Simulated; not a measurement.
# Pb2Mn2Br2O2, r2SCAN: a self-consistent calculation at fixed positions

Program: an electronic-structure code (development build), plane waves with its own PAW datasets. The cell is a known structure type with other elements put in, at an estimated volume. It was generated, and needn't be a real material.

## Input

Lengths are in Å, energies in eV and positions fractional. Keys for the starting density, mixing and convergence are left out.

```yaml
crystal:
  lattice:
    - [3.869616, 0.0, 0.0]
    - [0.0, 3.869616, 0.0]
    - [0.0, 0.0, 10.760274]
  atoms:
    - { symbol: Pb, position: [0.25, 0.25, 0.8912] }
    - { symbol: Pb, position: [0.75, 0.75, 0.1088] }
    - { symbol: Mn, position: [0.25, 0.25, 0.3447] }
    - { symbol: Mn, position: [0.75, 0.75, 0.6553] }
    - { symbol: Br, position: [0.25, 0.25, 0.596] }
    - { symbol: Br, position: [0.75, 0.75, 0.404] }
    - { symbol: O, position: [0.75, 0.25, 0.0] }
    - { symbol: O, position: [0.25, 0.75, 0.0] }
kpoints:
  mp_grid: { grid: [5, 5, 2], shift: [0.0, 0.0, 0.0] }
magnetization:
  spin_polarized: false
scf:
  occupations: { method: fermi_dirac }
  lower_state_search: "off"
hamiltonian:
  pseudopotentials: { kind: paw }
  xc: r2scan
basis:
  ecutwfc: 500
```

## Result

- Free energy: -38365.2010 eV per cell, -4795.6501 eV per atom (its zero depends on the PAW datasets)
- Energy extrapolated to zero smearing: -38365.1671 eV per cell
- Valence electrons: 84
- k-points at the start of the run: 12
- Spin: not polarised

Electrons near each atom are the smooth valence density's integral over a sphere (radii in Å: Pb 1.40, Mn 1.40, Br 1.40, O 0.95). The spheres may overlap, only waves up to 11 Å⁻¹ are summed, and the values aren't ionic charges.

| Atom | Electrons |
|---|---|
| Pb 1 | 12.06 |
| Pb 2 | 12.06 |
| Mn 3 | 13.93 |
| Mn 4 | 13.93 |
| Br 5 | 6.15 |
| Br 6 | 6.15 |
| O 7 | 5.72 |
| O 8 | 5.72 |

Long-wave Fourier components of the smooth valence density, as its integral over the cell times exp(-iG·r), in electrons:

| h k l | d, Å | Re | Im |
|---|---|---|---|
| 0 0 1 | 10.760 | 5.23 | 0.00 |
| 0 0 2 | 5.380 | 9.63 | 0.00 |
| 0 1 1 | 3.641 | -3.30 | 0.00 |
| 0 1 -1 | 3.641 | 3.30 | 0.00 |
| 1 0 1 | 3.641 | -3.30 | 0.00 |
| 1 0 -1 | 3.641 | 3.30 | 0.00 |
| 0 0 3 | 3.587 | 25.8 | 0.00 |
| 0 1 2 | 3.142 | 29.6 | 0.00 |
| 0 1 -2 | 3.142 | -29.6 | 0.00 |
| 1 0 2 | 3.142 | 29.6 | 0.00 |
| 1 0 -2 | 3.142 | -29.6 | 0.00 |
| 1 1 0 | 2.736 | -29.3 | 0.00 |
| 1 -1 0 | 2.736 | 29.3 | 0.00 |
| 0 0 4 | 2.690 | -21.4 | 0.00 |

This state isn't known to be the ground state.
